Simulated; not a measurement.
# O8Ag4Ni4, PBE +U: a self-consistent calculation at fixed positions

Program: an electronic-structure code (development build), plane waves with its own PAW datasets. The cell is a known structure type with other elements put in, at an estimated volume. It was generated, and needn't be a real material.

## Input

Lengths are in Å, energies in eV and positions fractional. Keys for the starting density, mixing and convergence are left out.

```yaml
crystal:
  lattice:
    - [5.24370181, 0.0, 0.0]
    - [0.0, 6.73997097, 0.0]
    - [0.0, 0.0, 5.19011142]
  atoms:
    - { symbol: O, position: [0.1283, 0.6765, 0.4344] }
    - { symbol: O, position: [0.8717, 0.3235, 0.9344] }
    - { symbol: O, position: [0.3717, 0.1765, 0.9344] }
    - { symbol: O, position: [0.6283, 0.8235, 0.4344] }
    - { symbol: O, position: [0.0311, 0.0723, 0.3208] }
    - { symbol: O, position: [0.9689, 0.9277, 0.8208] }
    - { symbol: O, position: [0.4689, 0.5723, 0.8208] }
    - { symbol: O, position: [0.5311, 0.4277, 0.3208] }
    - { symbol: Ag, position: [0.0532, 0.6268, 0.9968] }
    - { symbol: Ag, position: [0.9468, 0.3732, 0.4968] }
    - { symbol: Ag, position: [0.4468, 0.1268, 0.4968] }
    - { symbol: Ag, position: [0.5532, 0.8732, 0.9968] }
    - { symbol: Ni, position: [0.061, 0.125, 0.0] }
    - { symbol: Ni, position: [0.939, 0.875, 0.5] }
    - { symbol: Ni, position: [0.439, 0.625, 0.5] }
    - { symbol: Ni, position: [0.561, 0.375, 0.0] }
kpoints:
  mp_grid: { grid: [4, 3, 4], shift: [0.0, 0.5, 0.0] }
magnetization:
  spin_polarized: true
scf:
  occupations: { method: cold, width: 0.0673 }
hamiltonian:
  pseudopotentials: { kind: paw }
  xc: pbe
  hubbard:
    projectors: all-electron-ortho-atomic
    sites:
      - { species: Ni, l: d, u_eff: 4.76 }
      - { species: O, l: p, u_eff: 6.01 }
basis:
  ecutwfc: 420
```

## Result

- Free energy: -58216.6560 eV per cell, -3638.5410 eV per atom (its zero depends on the PAW datasets)
- Energy extrapolated to zero smearing: -58216.6560 eV per cell
- Valence electrons: 196
- k-points at the start of the run: 26 (the crystal's symmetry wasn't imposed)
- Spin: collinear
- Total spin moment of the cell: about 0.0 μB

Electrons near each atom are the smooth valence density's integral over a sphere (radii in Å: O 0.95, Ag 1.40, Ni 1.38). The spheres may overlap, only waves up to 11 Å⁻¹ are summed, and the values aren't ionic charges. The spin moments are the program's own, from other spheres that don't overlap.

| Atom | Electrons | Spin moment, μB |
|---|---|---|
| O 1 | 5.95 | 0.01 |
| O 2 | 5.95 | -0.01 |
| O 3 | 5.95 | 0.01 |
| O 4 | 5.95 | -0.01 |
| O 5 | 5.94 | 0.01 |
| O 6 | 5.94 | -0.01 |
| O 7 | 5.94 | 0.01 |
| O 8 | 5.94 | -0.01 |
| Ag 9 | 17.98 | 0.01 |
| Ag 10 | 17.98 | -0.01 |
| Ag 11 | 17.98 | 0.01 |
| Ag 12 | 17.98 | -0.01 |
| Ni 13 | 19.99 | -1.81 |
| Ni 14 | 19.99 | 1.81 |
| Ni 15 | 19.99 | -1.81 |
| Ni 16 | 19.99 | 1.81 |

Long-wave Fourier components of the smooth valence density, as its integral over the cell times exp(-iG·r), in electrons:

| h k l | d, Å | Re | Im |
|---|---|---|---|
| 1 1 0 | 4.139 | 11.6 | 0.00 |
| 1 -1 0 | 4.139 | 11.6 | 0.00 |
| 0 1 1 | 4.112 | -1.65 | -12.6 |
| 0 1 -1 | 4.112 | 1.65 | -12.6 |
| 0 2 0 | 3.370 | -0.99 | 0.00 |
| 1 1 1 | 3.236 | -0.83 | -6.53 |
| 1 1 -1 | 3.236 | 0.83 | -6.53 |
| 1 -1 1 | 3.236 | -0.83 | -6.53 |
| 1 -1 -1 | 3.236 | 0.83 | -6.53 |
| 1 2 0 | 2.835 | -48.1 | 0.00 |
| 1 -2 0 | 2.835 | 48.1 | 0.00 |
| 2 0 0 | 2.622 | 86.1 | 0.00 |
| 0 0 2 | 2.595 | 95.3 | 26.6 |
| 1 2 1 | 2.488 | -13.7 | -72.6 |

This state isn't known to be the ground state.
